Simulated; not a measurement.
# Zn12Ho6, PBE: a self-consistent calculation at fixed positions

Program: an electronic-structure code (development build), plane waves with its own PAW datasets. The cell is a slab in vacuum. It was generated, and needn't be a real material.

## Input

Lengths are in Å, energies in eV and positions fractional. Keys for the starting density, mixing and convergence are left out.

```yaml
crystal:
  lattice:
    - [5.529959, 0.0, 0.0]
    - [2.554799, 7.772792, 0.0]
    - [0.0, 0.0, 18.945321]
  atoms:
    - { symbol: Zn, position: [0.453394, 0.787945, 0.023445] }
    - { symbol: Zn, position: [0.936769, 0.399277, 0.16994] }
    - { symbol: Zn, position: [0.437383, 0.02222, 0.304789] }
    - { symbol: Zn, position: [0.610969, 0.035362, 0.099811] }
    - { symbol: Zn, position: [0.124482, 0.653198, 0.213517] }
    - { symbol: Zn, position: [0.643057, 0.280853, 0.380379] }
    - { symbol: Zn, position: [0.086886, 0.806792, 0.110324] }
    - { symbol: Zn, position: [0.627404, 0.36713, 0.251998] }
    - { symbol: Zn, position: [0.969467, 0.069149, 0.397322] }
    - { symbol: Zn, position: [0.846416, 0.584708, 0.057579] }
    - { symbol: Zn, position: [0.362654, 0.150711, 0.185877] }
    - { symbol: Zn, position: [0.897527, 0.770335, 0.326759] }
    - { symbol: Ho, position: [0.37072, 0.460831, 0.090382] }
    - { symbol: Ho, position: [0.870188, 0.055906, 0.240082] }
    - { symbol: Ho, position: [0.381639, 0.643998, 0.369483] }
    - { symbol: Ho, position: [0.115691, 0.136019, 0.039123] }
    - { symbol: Ho, position: [0.62554, 0.753098, 0.188487] }
    - { symbol: Ho, position: [0.072938, 0.362737, 0.323835] }
kpoints:
  mp_grid: { grid: [4, 3, 1], shift: [0.5, 0.5, 0.0] }
magnetization:
  spin_polarized: false
scf:
  occupations: { method: fermi_dirac }
  lower_state_search: "off"
hamiltonian:
  pseudopotentials: { kind: paw }
  xc: pbe
basis:
  ecutwfc: 420
```

## Result

- Free energy: -107727.8920 eV per cell, -5984.8829 eV per atom (its zero depends on the PAW datasets)
- Energy extrapolated to zero smearing: -107725.8258 eV per cell
- Valence electrons: 270
- k-points at the start of the run: 6
- Spin: not polarised

Electrons near each atom are the smooth valence density's integral over a sphere (radii in Å: Zn 1.40, Ho 1.40). The spheres may overlap, only waves up to 11 Å⁻¹ are summed, and the values aren't ionic charges.

| Atom | Electrons |
|---|---|
| Zn 1 | 11.22 |
| Zn 2 | 11.47 |
| Zn 3 | 11.28 |
| Zn 4 | 11.48 |
| Zn 5 | 11.52 |
| Zn 6 | 11.52 |
| Zn 7 | 11.45 |
| Zn 8 | 11.50 |
| Zn 9 | 11.31 |
| Zn 10 | 11.31 |
| Zn 11 | 11.61 |
| Zn 12 | 11.34 |
| Ho 13 | 18.99 |
| Ho 14 | 19.14 |
| Ho 15 | 18.94 |
| Ho 16 | 18.93 |
| Ho 17 | 19.08 |
| Ho 18 | 19.00 |

Long-wave Fourier components of the smooth valence density, as its integral over the cell times exp(-iG·r), in electrons:

| h k l | d, Å | Re | Im |
|---|---|---|---|
| 0 0 1 | 18.945 | 50.1 | -192 |
| 0 0 2 | 9.473 | -43.6 | -24.9 |
| 0 1 0 | 7.773 | -0.04 | -2.45 |
| 0 1 1 | 7.191 | -0.82 | 11.9 |
| 0 1 -1 | 7.191 | 6.28 | 8.31 |
| 0 0 3 | 6.315 | 33.1 | -35.7 |
| 0 1 2 | 6.009 | 11.8 | 3.84 |
| 0 1 -2 | 6.009 | -12.3 | 4.88 |
| 1 0 0 | 5.253 | 5.91 | -3.06 |
| 1 1 0 | 5.165 | 5.96 | -4.67 |
| 1 0 1 | 5.062 | 3.28 | -16.5 |
| 1 0 -1 | 5.062 | -11.1 | -5.01 |
| 1 1 1 | 4.983 | -14.8 | -13.4 |
| 1 1 -1 | 4.983 | -32.7 | -11.1 |

This state isn't known to be the ground state.
